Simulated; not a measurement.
# BiSc, r2SCAN: a self-consistent calculation at fixed positions

Program: an electronic-structure code (development build), plane waves with its own PAW datasets. The cell is a known structure type with other elements put in, then strained and with its atoms displaced. It was generated, and needn't be a real material.

## Input

Lengths are in Å, energies in eV and positions fractional. Keys for the starting density, mixing and convergence are left out.

```yaml
crystal:
  lattice:
    - [0.043337, 3.038523, 3.069545]
    - [3.012807, 0.068551, 3.044331]
    - [3.01843, 3.018931, 0.062928]
  atoms:
    - { symbol: Bi, position: [0.495442, 0.502175, 0.504218] }
    - { symbol: Sc, position: [0.022635, 0.989638, 0.019674] }
kpoints:
  mp_grid: { grid: [5, 5, 5], shift: [0.5, 0.5, 0.5] }
magnetization:
  spin_polarized: false
scf:
  occupations: { method: fermi_dirac }
  lower_state_search: "off"
hamiltonian:
  pseudopotentials: { kind: paw }
  xc: r2scan
basis:
  ecutwfc: 500
```

## Result

- Free energy: -14553.2932 eV per cell, -7276.6466 eV per atom (its zero depends on the PAW datasets)
- Energy extrapolated to zero smearing: -14553.2859 eV per cell
- Valence electrons: 26
- k-points at the start of the run: 63
- Spin: not polarised

Electrons near each atom are the smooth valence density's integral over a sphere (radii in Å: Bi 1.40, Sc 1.40). The spheres may overlap, only waves up to 11 Å⁻¹ are summed, and the values aren't ionic charges.

| Atom | Electrons |
|---|---|
| Bi 1 | 13.12 |
| Sc 2 | 9.40 |

Long-wave Fourier components of the smooth valence density, as the integral over the cell of the density times exp(-iG·r), in electrons:

| h k l | d, Å | Re | Im |
|---|---|---|---|
| 1 1 1 | 3.537 | -2.41 | -1.32 |
| 1 0 0 | 3.469 | -2.27 | -1.27 |
| 0 0 1 | 3.440 | -2.22 | -0.62 |
| 0 1 0 | 3.431 | -2.18 | 0.58 |
| 1 1 0 | 3.024 | 14.3 | -0.37 |
| 0 1 1 | 2.994 | 14.1 | -0.68 |
| 1 0 1 | 2.993 | 13.9 | -1.62 |
| 2 1 1 | 2.159 | 9.19 | -1.44 |
| 1 2 1 | 2.141 | 9.30 | -0.73 |
| 1 1 2 | 2.134 | 9.04 | -1.60 |
| 1 0 -1 | 2.115 | 9.16 | 0.18 |
| 1 -1 0 | 2.100 | 8.96 | -0.70 |
| 0 1 -1 | 2.097 | 8.97 | 0.88 |
| 2 2 1 | 1.844 | -0.10 | -1.03 |

This state isn't known to be the ground state.
